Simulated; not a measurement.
# Ir2As4, PBE: a self-consistent calculation at fixed positions

Program: an electronic-structure code (development build), plane waves with its own PAW datasets. The cell is a known structure type with other elements put in, at an estimated volume. It was generated, and needn't be a real material.

## Input

Lengths are in Å, energies in eV and positions fractional. Keys for the starting density, mixing and convergence are left out.

```yaml
crystal:
  lattice:
    - [5.429366, 0.0, 0.0]
    - [0.0, 6.210437, 0.0]
    - [0.0, 0.0, 3.022647]
  atoms:
    - { symbol: Ir, position: [0.0, 0.0, 0.0] }
    - { symbol: Ir, position: [0.5, 0.5, 0.5] }
    - { symbol: As, position: [0.1701, 0.3671, 0.0] }
    - { symbol: As, position: [0.8299, 0.6329, 0.0] }
    - { symbol: As, position: [0.6701, 0.1329, 0.5] }
    - { symbol: As, position: [0.3299, 0.8671, 0.5] }
kpoints:
  mp_grid: { grid: [4, 3, 6], shift: [0.5, 0.0, 0.0] }
magnetization:
  spin_polarized: false
scf:
  occupations: { method: fermi_dirac }
  lower_state_search: "off"
hamiltonian:
  pseudopotentials: { kind: paw }
  xc: pbe
basis:
  ecutwfc: 420
```

## Result

- Free energy: -43296.8507 eV per cell, -7216.1418 eV per atom (its zero depends on the PAW datasets)
- Energy extrapolated to zero smearing: -43296.8019 eV per cell
- Valence electrons: 94
- k-points at the start of the run: 16
- Spin: not polarised

Electrons near each atom are the smooth valence density's integral over a sphere (radii in Å: Ir 1.40, As 1.40). The spheres may overlap, only waves up to 11 Å⁻¹ are summed, and the values aren't ionic charges.

| Atom | Electrons |
|---|---|
| Ir 1 | 16.27 |
| Ir 2 | 16.27 |
| As 3 | 14.34 |
| As 4 | 14.34 |
| As 5 | 14.34 |
| As 6 | 14.34 |

Long-wave Fourier components of the smooth valence density, as the integral over the cell of the density times exp(-iG·r), in electrons:

| h k l | d, Å | Re | Im |
|---|---|---|---|
| 1 1 0 | 4.088 | 9.95 | 0.00 |
| 1 -1 0 | 4.088 | 9.95 | 0.00 |
| 0 2 0 | 3.105 | 16.5 | 0.00 |
| 0 1 1 | 2.718 | -7.22 | 0.00 |
| 0 1 -1 | 2.718 | -7.22 | 0.00 |
| 2 0 0 | 2.715 | -2.18 | 0.00 |
| 1 2 0 | 2.696 | 32.3 | 0.00 |
| 1 -2 0 | 2.696 | -32.3 | 0.00 |
| 1 0 1 | 2.641 | 35.0 | 0.00 |
| 1 0 -1 | 2.641 | 35.0 | 0.00 |
| 2 1 0 | 2.487 | -21.9 | 0.00 |
| 2 -1 0 | 2.487 | 21.9 | 0.00 |
| 1 1 1 | 2.430 | -22.2 | 0.00 |
| 1 1 -1 | 2.430 | -22.2 | 0.00 |

This state isn't known to be the ground state.
